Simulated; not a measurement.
# Th2Pb6, a composed functional: a self-consistent calculation at fixed positions

Program: an electronic-structure code (development build), plane waves with its own PAW datasets. The cell is strained, with displaced atoms. It was generated, and needn't be a real material.

## Input

Lengths are in Å, energies in eV and positions fractional. Keys for the starting density, mixing and convergence are left out.

```yaml
crystal:
  lattice:
    - [9.737781, -0.0306, -0.133008]
    - [-0.0153, 4.843749, 0.059872]
    - [-0.066504, 0.059872, 4.644975]
  atoms:
    - { symbol: Th, position: [0.004657, 0.013724, 0.048431] }
    - { symbol: Th, position: [0.532421, 0.990851, 0.959019] }
    - { symbol: Pb, position: [0.971521, 0.502712, 0.470687] }
    - { symbol: Pb, position: [0.51741, 0.492244, 0.552449] }
    - { symbol: Pb, position: [0.266042, 0.052439, 0.432101] }
    - { symbol: Pb, position: [0.725275, 0.940413, 0.509641] }
    - { symbol: Pb, position: [0.252818, 0.481242, 0.072306] }
    - { symbol: Pb, position: [0.741375, 0.5711, 0.942048] }
kpoints:
  mp_grid: { grid: [2, 4, 4], shift: [0.0, 0.0, 0.0] }
magnetization:
  spin_polarized: false
scf:
  occupations: { method: fermi_dirac }
  lower_state_search: "off"
hamiltonian:
  pseudopotentials: { kind: paw }
  xc: { exchange: r2scan, correlation: pbesol }
basis:
  ecutwfc: 500
```

## Result

- Free energy: -98131.1653 eV per cell, -12266.3957 eV per atom (its zero depends on the PAW datasets)
- Energy extrapolated to zero smearing: -98131.0907 eV per cell
- Valence electrons: 108
- k-points at the start of the run: 20
- Spin: not polarised

Electrons near each atom are the smooth valence density's integral over a sphere (radii in Å: Th 1.40, Pb 1.40). The spheres may overlap, only waves up to 11 Å⁻¹ are summed, and the values aren't ionic charges.

| Atom | Electrons |
|---|---|
| Th 1 | 8.53 |
| Th 2 | 8.71 |
| Pb 3 | 12.19 |
| Pb 4 | 12.29 |
| Pb 5 | 12.26 |
| Pb 6 | 12.40 |
| Pb 7 | 12.19 |
| Pb 8 | 12.40 |

Long-wave Fourier components of the smooth valence density, as its integral over the cell times exp(-iG·r), in electrons:

| h k l | d, Å | Re | Im |
|---|---|---|---|
| 1 0 0 | 9.735 | -4.19 | 5.47 |
| 2 0 0 | 4.867 | -7.34 | -3.95 |
| 0 1 0 | 4.843 | -6.79 | 3.28 |
| 0 0 1 | 4.643 | -7.42 | -3.42 |
| 1 -1 0 | 4.346 | 10.9 | -0.22 |
| 1 1 0 | 4.326 | -14.1 | -1.77 |
| 1 0 -1 | 4.237 | 14.5 | 6.42 |
| 1 0 1 | 4.146 | -11.4 | -10.4 |
| 2 -1 0 | 3.443 | -8.51 | -0.36 |
| 2 1 0 | 3.423 | -4.70 | -7.00 |
| 2 0 -1 | 3.407 | -9.81 | -7.43 |
| 0 1 1 | 3.394 | -7.73 | -1.18 |
| 2 0 1 | 3.314 | -4.21 | 1.70 |
| 0 1 -1 | 3.310 | -1.80 | 5.27 |

This state isn't known to be the ground state.
